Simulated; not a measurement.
# SnMnF6, PBE +U: a self-consistent calculation at fixed positions

Program: an electronic-structure code (development build), plane waves with its own PAW datasets. The cell is strained, with displaced atoms. It was generated, and needn't be a real material.

## Input

Lengths are in Å, energies in eV and positions fractional. Keys for the starting density, mixing and convergence are left out.

```yaml
crystal:
  lattice:
    - [2.637135, 4.737605, -0.10603]
    - [-2.776376, 4.817996, 0.038152]
    - [-0.079166, -3.219334, 4.719629]
  atoms:
    - { symbol: Sn, position: [0.968111, 0.011971, 0.996713] }
    - { symbol: Mn, position: [0.540332, 0.508275, 0.518082] }
    - { symbol: F, position: [0.456481, 0.777278, 0.259784] }
    - { symbol: F, position: [0.044295, 0.388424, 0.248824] }
    - { symbol: F, position: [0.777825, 0.036112, 0.233025] }
    - { symbol: F, position: [0.604943, 0.192309, 0.765555] }
    - { symbol: F, position: [0.011573, 0.548929, 0.729501] }
    - { symbol: F, position: [0.168345, 0.989237, 0.709574] }
kpoints:
  mp_grid: { grid: [4, 4, 4], shift: [0.5, 0.0, 0.0] }
magnetization:
  spin_polarized: true
scf:
  occupations: { method: methfessel_paxton, width: 0.1202 }
hamiltonian:
  pseudopotentials: { kind: paw }
  xc: pbe
  hubbard:
    projectors: all-electron-ortho-atomic
    sites: [{ species: Mn, l: d, u_eff: 1.5 }]
basis:
  ecutwfc: 420
```

## Result

- Free energy: -14772.7522 eV per cell, -1846.5940 eV per atom (its zero depends on the PAW datasets)
- Energy extrapolated to zero smearing: -14772.7522 eV per cell
- Valence electrons: 71
- k-points at the start of the run: 32
- Spin: collinear
- Total spin moment of the cell: about 5.0 μB

Electrons near each atom are the smooth valence density's integral over a sphere (radii in Å: Sn 1.40, Mn 1.40, F 0.96). The spheres may overlap, only waves up to 11 Å⁻¹ are summed, and the values aren't ionic charges. The spin moments are the program's own, from other spheres that don't overlap.

| Atom | Electrons | Spin moment, μB |
|---|---|---|
| Sn 1 | 12.64 | 0.00 |
| Mn 2 | 13.37 | 4.40 |
| F 3 | 6.62 | 0.02 |
| F 4 | 6.68 | 0.01 |
| F 5 | 6.68 | 0.01 |
| F 6 | 6.79 | 0.01 |
| F 7 | 6.62 | 0.02 |
| F 8 | 6.61 | 0.01 |

Eigenvalues of the Hubbard occupation matrices (spin up; spin down):

- Mn 2 3d: 0.99 1.00 1.00 1.00 1.00; 0.01 0.01 0.02 0.05 0.06

Long-wave Fourier components of the smooth valence density, as its integral over the cell times exp(-iG·r), in electrons:

| h k l | d, Å | Re | Im |
|---|---|---|---|
| 0 0 1 | 4.692 | -3.20 | 1.35 |
| 0 1 0 | 4.570 | 3.17 | -2.97 |
| 1 1 -1 | 4.544 | 4.93 | 3.96 |
| 1 0 0 | 4.342 | 3.84 | 5.61 |
| 1 0 -1 | 3.976 | 14.8 | -0.57 |
| 1 1 0 | 3.924 | 17.3 | -2.32 |
| 0 1 -1 | 3.876 | 16.6 | -1.72 |
| 0 1 1 | 2.886 | 21.2 | -3.39 |
| 1 1 -2 | 2.854 | 21.6 | -0.31 |
| 1 2 -1 | 2.780 | 0.66 | -1.91 |
| 1 0 1 | 2.735 | 18.9 | 2.87 |
| 2 1 -1 | 2.708 | 4.12 | -1.60 |
| 1 -1 0 | 2.703 | 3.96 | 5.58 |
| 1 0 -2 | 2.467 | -4.77 | 4.33 |

This state isn't known to be the ground state.
